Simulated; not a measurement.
# HSnCu2Se4, PBE with spin-orbit coupling: a self-consistent calculation at fixed positions

Program: an electronic-structure code (development build), plane waves with its own PAW datasets. The cell is a known structure type with other elements put in, then strained and with its atoms displaced. It was generated, and needn't be a real material.

## Input

Lengths are in Å, energies in eV and positions fractional. Keys for the starting density, mixing and convergence are left out.

```yaml
crystal:
  lattice:
    - [0.000366, 5.682107, 0.000661]
    - [5.684892, 0.000366, 0.000259]
    - [2.842377, 2.840594, -5.540249]
  atoms:
    - { symbol: H, position: [0.005063, 0.027863, 0.005511] }
    - { symbol: Sn, position: [0.506701, 0.497838, 0.994787] }
    - { symbol: Cu, position: [0.249833, 0.74291, 0.508364], spin: 1, spin_axis: [0.4153, 0.41504, -0.80949] }
    - { symbol: Cu, position: [0.757586, 0.233947, 0.510436], spin: 1, spin_axis: [0.4153, 0.41504, -0.80949] }
    - { symbol: Se, position: [0.610156, 0.601676, 0.27708] }
    - { symbol: Se, position: [0.387686, 0.879546, 0.735845] }
    - { symbol: Se, position: [0.131341, 0.115342, 0.281442] }
    - { symbol: Se, position: [0.867683, 0.386964, 0.732044] }
kpoints:
  mp_grid: { grid: [4, 4, 3], shift: [0.0, 0.0, 0.5] }
magnetization:
  noncollinear: true
  spin_orbit: true
scf:
  occupations: { method: fermi_dirac }
hamiltonian:
  pseudopotentials: { kind: paw_fr }
  xc: pbe
basis:
  ecutwfc: 420
```

## Result

- Free energy: -41169.7932 eV per cell, -5146.2241 eV per atom (its zero depends on the PAW datasets)
- Energy extrapolated to zero smearing: -41169.7271 eV per cell
- Valence electrons: 117
- k-points at the start of the run: 48
- Spin: spinor wavefunctions, with every site's spin moment under 0.01 μB

Electrons near each atom are the smooth valence density's integral over a sphere (radii in Å: H 0.66, Sn 1.40, Cu 1.40, Se 1.40). The spheres may overlap, only waves up to 11 Å⁻¹ are summed, and the values aren't ionic charges.

| Atom | Electrons |
|---|---|
| H 1 | 0.41 |
| Sn 2 | 12.47 |
| Cu 3 | 18.63 |
| Cu 4 | 18.68 |
| Se 5 | 15.02 |
| Se 6 | 15.06 |
| Se 7 | 15.09 |
| Se 8 | 15.13 |

Long-wave Fourier components of the smooth valence density, as its integral over the cell times exp(-iG·r), in electrons:

| h k l | d, Å | Re | Im |
|---|---|---|---|
| 0 0 1 | 5.541 | -30.3 | 2.70 |
| 0 1 0 | 5.058 | -10.5 | -0.64 |
| 0 1 1 | 5.058 | -12.2 | 0.28 |
| 1 0 0 | 5.057 | -11.9 | 0.34 |
| 1 0 1 | 5.056 | -13.9 | 0.35 |
| 1 1 1 | 4.019 | -21.5 | 2.33 |
| 1 -1 0 | 4.019 | -21.5 | -0.17 |
| 1 1 0 | 3.254 | 40.7 | -44.2 |
| 1 -1 -1 | 3.253 | 38.3 | 43.7 |
| 1 1 2 | 3.253 | 41.6 | 42.7 |
| 1 -1 1 | 3.253 | 36.1 | -49.4 |
| 0 1 -1 | 3.098 | -7.47 | 0.11 |
| 1 0 -1 | 3.097 | -6.26 | 0.68 |
| 0 1 2 | 3.097 | -5.83 | -0.04 |

This state isn't known to be the ground state.
